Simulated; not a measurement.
# Dy2As4Cu2, PBE: a self-consistent calculation at fixed positions

Program: an electronic-structure code (development build), plane waves with its own PAW datasets. The cell is disordered. It was generated, and needn't be a real material.

## Input

Lengths are in Å, energies in eV and positions fractional. Keys for the starting density, mixing and convergence are left out.

```yaml
crystal:
  lattice:
    - [4.950957, 0.59145, -0.482864]
    - [0.189803, 5.49153, 0.332583]
    - [0.389724, -0.34668, 5.973488]
  atoms:
    - { symbol: Dy, position: [0.826354, 0.536355, 0.89776] }
    - { symbol: Dy, position: [0.528107, 0.103419, 0.490071] }
    - { symbol: As, position: [0.021997, 0.136597, 0.217969] }
    - { symbol: As, position: [0.490576, 0.004163, 0.978329] }
    - { symbol: As, position: [0.878523, 0.651864, 0.390552] }
    - { symbol: As, position: [0.351628, 0.437817, 0.12177] }
    - { symbol: Cu, position: [0.304134, 0.607814, 0.637068] }
    - { symbol: Cu, position: [0.033509, 0.01783, 0.777557] }
kpoints:
  mp_grid: { grid: [4, 4, 3], shift: [0.5, 0.5, 0.0] }
magnetization:
  spin_polarized: false
scf:
  occupations: { method: fermi_dirac }
  lower_state_search: "off"
hamiltonian:
  pseudopotentials: { kind: paw }
  xc: pbe
basis:
  ecutwfc: 420
```

## Result

- Free energy: -53880.5571 eV per cell, -6735.0696 eV per atom (its zero depends on the PAW datasets)
- Energy extrapolated to zero smearing: -53879.7974 eV per cell
- Valence electrons: 138
- k-points at the start of the run: 24
- Spin: not polarised

Electrons near each atom are the smooth valence density's integral over a sphere (radii in Å: Dy 1.40, As 1.40, Cu 1.40). The spheres may overlap, only waves up to 11 Å⁻¹ are summed, and the values aren't ionic charges.

| Atom | Electrons |
|---|---|
| Dy 1 | 17.95 |
| Dy 2 | 17.93 |
| As 3 | 13.99 |
| As 4 | 14.04 |
| As 5 | 13.92 |
| As 6 | 14.08 |
| Cu 7 | 18.36 |
| Cu 8 | 18.41 |

Long-wave Fourier components of the smooth valence density, as its integral over the cell times exp(-iG·r), in electrons:

| h k l | d, Å | Re | Im |
|---|---|---|---|
| 0 0 1 | 5.991 | 3.32 | 11.0 |
| 0 1 0 | 5.446 | 2.65 | -1.97 |
| 1 0 0 | 4.952 | 3.93 | -6.11 |
| 0 1 1 | 4.051 | -16.4 | -5.19 |
| 0 1 -1 | 4.009 | 12.1 | -10.6 |
| 1 1 0 | 3.964 | -4.81 | 6.34 |
| 1 0 -1 | 3.894 | 1.31 | 0.23 |
| 1 0 1 | 3.745 | 9.74 | 6.34 |
| 1 -1 0 | 3.423 | 2.76 | -5.52 |
| 1 1 -1 | 3.343 | -8.42 | -37.6 |
| 1 1 1 | 3.270 | 1.89 | -3.36 |
| 1 -1 -1 | 3.017 | 9.16 | 4.92 |
| 0 0 2 | 2.996 | 3.03 | 2.87 |
| 1 -1 1 | 2.929 | 12.5 | -7.40 |

This state isn't known to be the ground state.
